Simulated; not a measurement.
# SK2Na2, PBEsol: a self-consistent calculation at fixed positions

Program: an electronic-structure code (development build), plane waves with its own PAW datasets. The cell is a crystal's, with a point defect. It was generated, and needn't be a real material.

## Input

Lengths are in Å, energies in eV and positions fractional. Keys for the starting density, mixing and convergence are left out.

```yaml
crystal:
  lattice:
    - [4.717503, -0.081788, 0.061641]
    - [-0.081788, 4.600468, 0.01125]
    - [0.100447, 0.018333, 7.507736]
  atoms:
    - { symbol: S, position: [0.225434, 0.244239, 0.196833] }
    - { symbol: K, position: [0.839762, 0.207592, 0.974472] }
    - { symbol: K, position: [0.276158, 0.741196, 0.021789] }
    - { symbol: Na, position: [0.21044, 0.242958, 0.659431] }
    - { symbol: Na, position: [0.719979, 0.795679, 0.356922] }
kpoints:
  mp_grid: { grid: [4, 4, 3], shift: [0.5, 0.0, 0.5] }
magnetization:
  spin_polarized: false
scf:
  occupations: { method: fermi_dirac }
  lower_state_search: "off"
hamiltonian:
  pseudopotentials: { kind: paw }
  xc: pbesol
basis:
  ecutwfc: 420
```

## Result

- Free energy: -6869.0258 eV per cell, -1373.8052 eV per atom (its zero depends on the PAW datasets)
- Energy extrapolated to zero smearing: -6869.0018 eV per cell
- Valence electrons: 42
- k-points at the start of the run: 24
- Spin: not polarised

Electrons near each atom are the smooth valence density's integral over a sphere (radii in Å: S 1.32, K 1.40, Na 1.40). The spheres may overlap, only waves up to 11 Å⁻¹ are summed, and the values aren't ionic charges.

| Atom | Electrons |
|---|---|
| S 1 | 5.35 |
| K 2 | 8.01 |
| K 3 | 8.03 |
| Na 4 | 8.22 |
| Na 5 | 8.14 |

Long-wave Fourier components of the smooth valence density, as its integral over the cell times exp(-iG·r), in electrons:

| h k l | d, Å | Re | Im |
|---|---|---|---|
| 0 0 1 | 7.506 | 7.72 | -4.40 |
| 1 0 0 | 4.714 | 3.65 | -5.45 |
| 0 1 0 | 4.598 | 4.04 | -4.57 |
| 1 0 1 | 4.041 | 8.43 | -0.29 |
| 1 0 -1 | 3.945 | -3.78 | -5.54 |
| 0 1 1 | 3.931 | 9.39 | -2.75 |
| 0 1 -1 | 3.911 | -9.65 | -0.38 |
| 0 0 2 | 3.753 | 3.75 | -1.65 |
| 1 -1 0 | 3.351 | 6.94 | 10.2 |
| 1 1 0 | 3.235 | -5.78 | -4.00 |
| 1 -1 1 | 3.077 | -13.6 | 0.74 |
| 1 -1 -1 | 3.043 | -15.7 | 3.86 |
| 1 1 1 | 2.995 | 18.1 | 0.79 |
| 1 0 2 | 2.975 | -15.5 | 0.50 |

This state isn't known to be the ground state.
